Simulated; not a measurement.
# YbB2Ru3, PBE: a self-consistent calculation at fixed positions

Program: an electronic-structure code (development build), plane waves with its own PAW datasets. The cell matches entry 4331432 of the Crystallography Open Database, at 1.038 times its volume per atom.

## Input

Lengths are in Å, energies in eV and positions fractional. Keys for the starting density, mixing and convergence are left out.

```yaml
crystal:
  lattice:
    - [5.52247576, 0.0, 0.0]
    - [-2.76123788, 4.78260172, 0.0]
    - [0.0, 0.0, 3.0407031]
  atoms:
    - { symbol: Yb, position: [0.0, 0.0, 0.0], spin: 1.0 }
    - { symbol: B, position: [0.3333, 0.6667, 0.0] }
    - { symbol: B, position: [0.6666, 0.3333, 0.0] }
    - { symbol: Ru, position: [0.5, 0.0, 0.5], spin: -2.0 }
    - { symbol: Ru, position: [0.5, 0.5, 0.5], spin: 2.0 }
    - { symbol: Ru, position: [0.0, 0.5, 0.5], spin: -2.0 }
kpoints:
  mp_grid: { grid: [4, 4, 6], shift: [0.0, 0.0, 0.0] }
magnetization:
  spin_polarized: true
scf:
  occupations: { method: tetrahedron }
hamiltonian:
  pseudopotentials: { kind: paw }
  xc: pbe
basis:
  ecutwfc: 420
```

## Result

- Free energy: -31745.0100 eV per cell, -5290.8350 eV per atom (its zero depends on the PAW datasets)
- Valence electrons: 78
- k-points at the start of the run: 40
- Spin: collinear
- Total spin moment of the cell: about -0.3 μB

Electrons near each atom are the smooth valence density's integral over a sphere (radii in Å: Yb 1.40, B 1.15, Ru 1.40). The spheres may overlap, only waves up to 11 Å⁻¹ are summed, and the values aren't ionic charges. The spin moments are the program's own, from other spheres that don't overlap.

| Atom | Electrons | Spin moment, μB |
|---|---|---|
| Yb 1 | 22.09 | -0.18 |
| B 2 | 3.11 | 0.00 |
| B 3 | 3.11 | 0.00 |
| Ru 4 | 15.45 | -0.04 |
| Ru 5 | 15.45 | -0.04 |
| Ru 6 | 15.45 | -0.04 |

Long-wave Fourier components of the smooth valence density, as its integral over the cell times exp(-iG·r), in electrons:

| h k l | d, Å | Re | Im |
|---|---|---|---|
| 1 0 0 | 4.783 | 5.03 | 0.00 |
| 1 -1 0 | 4.783 | 5.03 | 0.00 |
| 0 1 0 | 4.783 | 5.04 | 0.00 |
| 0 0 1 | 3.041 | -9.91 | 0.00 |
| 2 -1 0 | 2.761 | 8.88 | 0.00 |
| 1 1 0 | 2.761 | 8.88 | 0.00 |
| 1 -2 0 | 2.761 | 8.88 | 0.00 |
| 1 0 1 | 2.566 | 21.9 | 0.00 |
| 1 0 -1 | 2.566 | 21.9 | 0.00 |
| 1 -1 1 | 2.566 | 21.9 | 0.00 |
| 1 -1 -1 | 2.566 | 21.9 | 0.00 |
| 0 1 1 | 2.566 | 21.9 | 0.00 |
| 0 1 -1 | 2.566 | 21.9 | 0.00 |
| 2 0 0 | 2.391 | 35.5 | 0.00 |

This state isn't known to be the ground state.
